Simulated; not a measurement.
# AgF5Cu, PBE: a self-consistent calculation at fixed positions

Program: an electronic-structure code (development build), plane waves with its own PAW datasets. The cell is a known structure type with other elements put in, at an estimated volume. It was generated, and needn't be a real material.

## Input

Lengths are in Å, energies in eV and positions fractional. Keys for the starting density, mixing and convergence are left out.

```yaml
crystal:
  lattice:
    - [5.590086, 0.0, 0.0]
    - [0.032464, 5.027543, 0.0]
    - [-0.570722, -1.128176, 3.523229]
  atoms:
    - { symbol: Ag, position: [0.0, 0.0, 0.0] }
    - { symbol: F, position: [0.1389, 0.2717, 0.8031] }
    - { symbol: F, position: [0.8611, 0.7283, 0.1969] }
    - { symbol: F, position: [0.5, 0.5, 0.5] }
    - { symbol: F, position: [0.686, 0.1416, 0.8871] }
    - { symbol: F, position: [0.314, 0.8584, 0.1129] }
    - { symbol: Cu, position: [0.5, 0.5, 0.0] }
kpoints:
  mp_grid: { grid: [3, 4, 5], shift: [0.0, 0.0, 0.5] }
magnetization:
  spin_polarized: false
scf:
  occupations: { method: gaussian, width: 0.0817 }
  lower_state_search: "off"
hamiltonian:
  pseudopotentials: { kind: paw }
  xc: pbe
basis:
  ecutwfc: 420
```

## Result

- Free energy: -18252.3398 eV per cell, -2607.4771 eV per atom (its zero depends on the PAW datasets)
- Energy extrapolated to zero smearing: -18252.3362 eV per cell
- Valence electrons: 73
- k-points at the start of the run: 31
- Spin: not polarised

Electrons near each atom are the smooth valence density's integral over a sphere (radii in Å: Ag 1.40, F 0.96, Cu 1.40). The spheres may overlap, only waves up to 11 Å⁻¹ are summed, and the values aren't ionic charges.

| Atom | Electrons |
|---|---|
| Ag 1 | 18.48 |
| F 2 | 6.65 |
| F 3 | 6.65 |
| F 4 | 6.70 |
| F 5 | 6.68 |
| F 6 | 6.68 |
| Cu 7 | 18.71 |

Long-wave Fourier components of the smooth valence density, as its integral over the cell times exp(-iG·r), in electrons:

| h k l | d, Å | Re | Im |
|---|---|---|---|
| 1 0 0 | 5.520 | -4.03 | 0.00 |
| 0 1 0 | 4.788 | -1.03 | 0.00 |
| 1 -1 0 | 3.695 | 32.0 | 0.00 |
| 1 1 0 | 3.544 | 30.4 | 0.00 |
| 0 0 1 | 3.523 | 35.7 | 0.00 |
| 0 1 -1 | 3.370 | -7.49 | 0.00 |
| 1 0 -1 | 3.208 | 1.52 | 0.00 |
| 1 1 -1 | 3.046 | 23.1 | 0.00 |
| 1 0 1 | 2.778 | 3.49 | 0.00 |
| 2 0 0 | 2.760 | 21.7 | 0.00 |
| 1 -1 1 | 2.733 | 5.90 | 0.00 |
| 0 1 1 | 2.497 | 20.4 | 0.00 |
| 2 -1 0 | 2.436 | 3.50 | 0.00 |
| 1 -1 -1 | 2.399 | 21.8 | 0.00 |

This state isn't known to be the ground state.
